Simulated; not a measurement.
# SnOYb3, r2SCAN +U with spin-orbit coupling: a self-consistent calculation at fixed positions

Program: an electronic-structure code (development build), plane waves with its own PAW datasets. The cell matches entry 1535981 of the Crystallography Open Database, at 1.029 times its volume per atom.

## Input

Lengths are in Å, energies in eV and positions fractional. Keys for the starting density, mixing and convergence are left out.

```yaml
crystal:
  lattice:
    - [4.88336, 0.0, 0.0]
    - [0.0, 4.88336, 0.0]
    - [0.0, 0.0, 4.88336]
  atoms:
    - { symbol: Sn, position: [0.0, 0.0, 0.0] }
    - { symbol: O, position: [0.5, 0.5, 0.5] }
    - { symbol: Yb, position: [0.0, 0.5, 0.5], spin: 1, spin_axis: [0.0, 0.0, 1.0] }
    - { symbol: Yb, position: [0.5, 0.0, 0.5], spin: 1, spin_axis: [0.0, 0.0, 1.0] }
    - { symbol: Yb, position: [0.5, 0.5, 0.0], spin: 1, spin_axis: [0.0, 0.0, 1.0] }
kpoints:
  mp_grid: { grid: [4, 4, 4], shift: [0.5, 0.5, 0.5] }
magnetization:
  noncollinear: true
  spin_orbit: true
scf:
  occupations: { method: fermi_dirac }
hamiltonian:
  pseudopotentials: { kind: paw_fr }
  xc: r2scan
  hubbard:
    projectors: all-electron-ortho-atomic
    sites: [{ species: Yb, l: f, u_eff: 5.25 }]
basis:
  ecutwfc: 500
```

## Result

- Free energy: -47947.8169 eV per cell, -9589.5634 eV per atom (its zero depends on the PAW datasets)
- Energy extrapolated to zero smearing: -47947.8163 eV per cell
- Valence electrons: 92
- k-points at the start of the run: 6
- Spin: spinor wavefunctions, with every site's spin moment under 0.01 μB

Electrons near each atom are the smooth valence density's integral over a sphere (radii in Å: Sn 1.40, O 0.95, Yb 1.40). The spheres may overlap, only waves up to 11 Å⁻¹ are summed, and the values aren't ionic charges.

| Atom | Electrons |
|---|---|
| Sn 1 | 12.32 |
| O 2 | 5.69 |
| Yb 3 | 22.13 |
| Yb 4 | 22.13 |
| Yb 5 | 22.13 |

Eigenvalues of the Hubbard occupation matrices (spin and orbital together):

- Yb 3 4f: 0.99 0.99 0.99 0.99 0.99 0.99 1.00 1.00 1.00 1.00 1.00 1.00 1.00 1.00
- Yb 4 4f: 0.99 0.99 0.99 0.99 0.99 0.99 1.00 1.00 1.00 1.00 1.00 1.00 1.00 1.00
- Yb 5 4f: 0.99 0.99 0.99 0.99 0.99 0.99 1.00 1.00 1.00 1.00 1.00 1.00 1.00 1.00

Long-wave Fourier components of the smooth valence density, as its integral over the cell times exp(-iG·r), in electrons:

| h k l | d, Å | Re | Im |
|---|---|---|---|
| 0 0 1 | 4.883 | -14.5 | 0.00 |
| 0 1 0 | 4.883 | -14.5 | 0.00 |
| 1 0 0 | 4.883 | -14.5 | 0.00 |
| 0 1 1 | 3.453 | -3.73 | 0.00 |
| 0 1 -1 | 3.453 | -3.73 | 0.00 |
| 1 0 1 | 3.453 | -3.73 | 0.00 |
| 1 0 -1 | 3.453 | -3.73 | 0.00 |
| 1 1 0 | 3.453 | -3.73 | 0.00 |
| 1 -1 0 | 3.453 | -3.73 | 0.00 |
| 1 1 1 | 2.819 | 51.1 | 0.00 |
| 1 1 -1 | 2.819 | 51.1 | 0.00 |
| 1 -1 1 | 2.819 | 51.1 | 0.00 |
| 1 -1 -1 | 2.819 | 51.1 | 0.00 |
| 0 0 2 | 2.442 | 53.8 | 0.00 |

This state isn't known to be the ground state.
